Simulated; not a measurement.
# O4CaGeLi2, a composed functional: a self-consistent calculation at fixed positions

Program: an electronic-structure code (development build), plane waves with its own PAW datasets. The cell is strained, with displaced atoms. It was generated, and needn't be a real material.

## Input

Lengths are in Å, energies in eV and positions fractional. Keys for the starting density, mixing and convergence are left out.

```yaml
crystal:
  lattice:
    - [-2.565441, 2.636733, 3.327891]
    - [2.553068, -2.60389, 3.292644]
    - [2.517189, 2.555639, -3.302289]
  atoms:
    - { symbol: O, position: [0.346284, 0.341353, 0.386229] }
    - { symbol: O, position: [0.716634, 0.145881, 0.107801] }
    - { symbol: O, position: [0.945635, 0.905627, 0.590972] }
    - { symbol: O, position: [0.051832, 0.670905, 0.98379] }
    - { symbol: Ca, position: [0.475101, 0.46085, 0.969252] }
    - { symbol: Ge, position: [0.023928, 0.007702, 0.018064] }
    - { symbol: Li, position: [0.767072, 0.273959, 0.50548] }
    - { symbol: Li, position: [0.259435, 0.708906, 0.508278] }
kpoints:
  mp_grid: { grid: [5, 5, 5], shift: [0.5, 0.0, 0.0] }
magnetization:
  spin_polarized: false
scf:
  occupations: { method: fermi_dirac }
  lower_state_search: "off"
hamiltonian:
  pseudopotentials: { kind: paw }
  xc:
    exchange: { pbe: { weight: 1.0, kappa: 1.261, mu: 0.2511 } }
    correlation: pbe
basis:
  ecutwfc: 420
```

## Result

- Free energy: -8847.4953 eV per cell, -1105.9369 eV per atom (its zero depends on the PAW datasets)
- Energy extrapolated to zero smearing: -8847.4953 eV per cell
- Valence electrons: 54
- k-points at the start of the run: 63
- Spin: not polarised

Electrons near each atom are the smooth valence density's integral over a sphere (radii in Å: O 0.95, Ca 1.40, Ge 1.40, Li 1.40). The spheres may overlap, only waves up to 11 Å⁻¹ are summed, and the values aren't ionic charges.

| Atom | Electrons |
|---|---|
| O 1 | 5.93 |
| O 2 | 5.77 |
| O 3 | 5.78 |
| O 4 | 5.91 |
| Ca 5 | 8.55 |
| Ge 6 | 15.90 |
| Li 7 | 4.59 |
| Li 8 | 3.57 |

Long-wave Fourier components of the smooth valence density, as the integral over the cell of the density times exp(-iG·r), in electrons:

| h k l | d, Å | Re | Im |
|---|---|---|---|
| 1 0 0 | 4.105 | 9.99 | -1.77 |
| 0 1 -1 | 4.066 | 11.0 | 0.67 |
| 1 0 -1 | 4.032 | 6.35 | -1.90 |
| 0 1 0 | 4.018 | 5.45 | -3.33 |
| 1 -1 0 | 3.662 | 14.5 | -3.81 |
| 0 0 1 | 3.594 | 13.4 | -3.04 |
| 1 1 -1 | 3.310 | 9.97 | 0.63 |
| 1 -1 1 | 2.596 | 6.32 | -0.95 |
| 1 -1 -1 | 2.535 | 2.66 | -3.50 |
| 2 0 -1 | 2.467 | 14.9 | -15.1 |
| 0 2 -1 | 2.444 | 14.7 | -12.2 |
| 1 1 0 | 2.440 | 18.5 | 13.6 |
| 1 1 -2 | 2.429 | 15.6 | 12.9 |
| 2 -1 0 | 2.204 | 1.36 | -9.75 |

This state isn't known to be the ground state.
